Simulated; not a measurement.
# Ca2Pd6O8, a composed functional: a self-consistent calculation at fixed positions

Program: an electronic-structure code (development build), plane waves with its own PAW datasets. The cell is disordered. It was generated, and needn't be a real material.

## Input

Lengths are in Å, energies in eV and positions fractional. Keys for the starting density, mixing and convergence are left out.

```yaml
crystal:
  lattice:
    - [6.132455, -0.074478, -0.226416]
    - [-0.914994, 5.493379, -0.42243]
    - [0.887961, 0.967473, 5.700948]
  atoms:
    - { symbol: Ca, position: [0.330054, 0.228445, 0.250998] }
    - { symbol: Ca, position: [0.251847, 0.581909, 0.848202] }
    - { symbol: Pd, position: [0.66016, 0.412984, 0.871971] }
    - { symbol: Pd, position: [0.872141, 0.850686, 0.899872] }
    - { symbol: Pd, position: [0.968195, 0.24479, 0.619649] }
    - { symbol: Pd, position: [0.374082, 0.086826, 0.715755] }
    - { symbol: Pd, position: [0.653141, 0.962533, 0.392572] }
    - { symbol: Pd, position: [0.908426, 0.364792, 0.198028] }
    - { symbol: O, position: [0.498958, 0.781816, 0.120967] }
    - { symbol: O, position: [0.807156, 0.666284, 0.507868] }
    - { symbol: O, position: [0.064878, 0.825421, 0.407094] }
    - { symbol: O, position: [0.46864, 0.522256, 0.501553] }
    - { symbol: O, position: [0.636096, 0.562031, 0.211189] }
    - { symbol: O, position: [0.978663, 0.001106, 0.202906] }
    - { symbol: O, position: [0.179001, 0.576805, 0.356129] }
    - { symbol: O, position: [0.683132, 0.370828, 0.50364] }
kpoints:
  mp_grid: { grid: [3, 4, 3], shift: [0.0, 0.5, 0.0] }
magnetization:
  spin_polarized: false
scf:
  occupations: { method: methfessel_paxton, width: 0.1363 }
  lower_state_search: "off"
hamiltonian:
  pseudopotentials: { kind: paw }
  xc: { exchange: r2scan, correlation: pbe }
basis:
  ecutwfc: 500
```

## Result

- Free energy: -50075.5845 eV per cell, -3129.7240 eV per atom (its zero depends on the PAW datasets)
- Energy extrapolated to zero smearing: -50075.5849 eV per cell
- Valence electrons: 176
- k-points at the start of the run: 18
- Spin: not polarised

Electrons near each atom are the smooth valence density's integral over a sphere (radii in Å: Ca 1.40, Pd 1.40, O 0.95). The spheres may overlap, only waves up to 11 Å⁻¹ are summed, and the values aren't ionic charges.

| Atom | Electrons |
|---|---|
| Ca 1 | 8.68 |
| Ca 2 | 8.57 |
| Pd 3 | 17.49 |
| Pd 4 | 17.17 |
| Pd 5 | 17.41 |
| Pd 6 | 17.30 |
| Pd 7 | 17.39 |
| Pd 8 | 17.56 |
| O 9 | 5.50 |
| O 10 | 5.50 |
| O 11 | 5.43 |
| O 12 | 5.53 |
| O 13 | 5.56 |
| O 14 | 5.60 |
| O 15 | 5.50 |
| O 16 | 5.63 |

Long-wave Fourier components of the smooth valence density, as its integral over the cell times exp(-iG·r), in electrons:

| h k l | d, Å | Re | Im |
|---|---|---|---|
| 1 0 0 | 5.996 | 5.12 | 29.7 |
| 0 0 1 | 5.791 | -11.2 | -0.54 |
| 0 1 0 | 5.481 | -3.87 | -15.2 |
| 1 -1 0 | 4.470 | 2.92 | -2.22 |
| 1 0 1 | 4.458 | 8.87 | -1.66 |
| 0 1 1 | 4.162 | -1.74 | 13.4 |
| 1 0 -1 | 3.924 | -4.70 | 8.35 |
| 0 1 -1 | 3.821 | -15.4 | 5.46 |
| 1 1 0 | 3.723 | -1.01 | -8.39 |
| 1 -1 1 | 3.582 | 27.3 | -5.10 |
| 1 -1 -1 | 3.497 | -9.68 | -16.3 |
| 1 1 1 | 3.347 | 6.79 | 6.08 |
| 2 0 0 | 2.998 | 3.56 | 13.7 |
| 1 1 -1 | 2.953 | 9.84 | -4.06 |

This state isn't known to be the ground state.
